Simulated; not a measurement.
# O3PbTi, PBE with spin-orbit coupling: a self-consistent calculation at fixed positions

Program: an electronic-structure code (development build), plane waves with its own PAW datasets. The cell is strained, with displaced atoms. It was generated, and needn't be a real material.

## Input

Lengths are in Å, energies in eV and positions fractional. Keys for the starting density, mixing and convergence are left out.

```yaml
crystal:
  lattice:
    - [3.87236237, 0.02700193, -0.02408808]
    - [0.02700193, 3.981585, 0.0100502]
    - [-0.02551279, 0.01064462, 4.17298849]
  atoms:
    - { symbol: O, position: [0.50742973, 0.99730765, 0.61373148] }
    - { symbol: O, position: [0.99607357, 0.49835049, 0.6119195] }
    - { symbol: O, position: [0.49149755, 0.49440438, 0.12509873] }
    - { symbol: Pb, position: [0.99497299, 0.98399147, 0.99581364] }
    - { symbol: Ti, position: [0.4792797, 0.49608894, 0.52488297], spin: 1, spin_axis: [-0.00611, 0.00255, 0.99998] }
kpoints:
  mp_grid: { grid: [5, 5, 4], shift: [0.5, 0.0, 0.0] }
magnetization:
  noncollinear: true
  spin_orbit: true
scf:
  occupations: { method: gaussian, width: 0.0552 }
hamiltonian:
  pseudopotentials: { kind: paw_fr }
  xc: pbe
basis:
  ecutwfc: 420
```

## Result

- Free energy: -16150.7691 eV per cell, -3230.1538 eV per atom (its zero depends on the PAW datasets)
- Energy extrapolated to zero smearing: -16150.7691 eV per cell
- Valence electrons: 44
- k-points at the start of the run: 100
- Spin: spinor wavefunctions, with every site's spin moment under 0.01 μB

Electrons near each atom are the smooth valence density's integral over a sphere (radii in Å: O 0.95, Pb 1.40, Ti 1.40). The spheres may overlap, only waves up to 11 Å⁻¹ are summed, and the values aren't ionic charges.

| Atom | Electrons |
|---|---|
| O 1 | 5.67 |
| O 2 | 5.71 |
| O 3 | 5.76 |
| Pb 4 | 11.84 |
| Ti 5 | 12.31 |

Long-wave Fourier components of the smooth valence density, as the integral over the cell of the density times exp(-iG·r), in electrons:

| h k l | d, Å | Re | Im |
|---|---|---|---|
| 0 0 1 | 4.173 | -3.32 | 4.69 |
| 0 1 0 | 3.981 | -4.38 | 0.58 |
| 1 0 0 | 3.872 | -4.25 | -0.73 |
| 0 1 1 | 2.888 | 10.9 | 2.99 |
| 0 1 -1 | 2.873 | 11.0 | -1.48 |
| 1 0 -1 | 2.856 | 11.0 | -1.44 |
| 1 0 1 | 2.821 | 10.4 | 2.83 |
| 1 1 0 | 2.795 | 9.24 | 2.32 |
| 1 -1 0 | 2.757 | 9.21 | 0.54 |
| 1 1 -1 | 2.328 | 7.86 | 6.45 |
| 1 1 1 | 2.317 | 7.96 | -6.27 |
| 1 -1 -1 | 2.313 | 8.04 | 5.27 |
| 1 -1 1 | 2.287 | 7.58 | -7.30 |
| 0 0 2 | 2.086 | 10.3 | -10.9 |

This state isn't known to be the ground state.
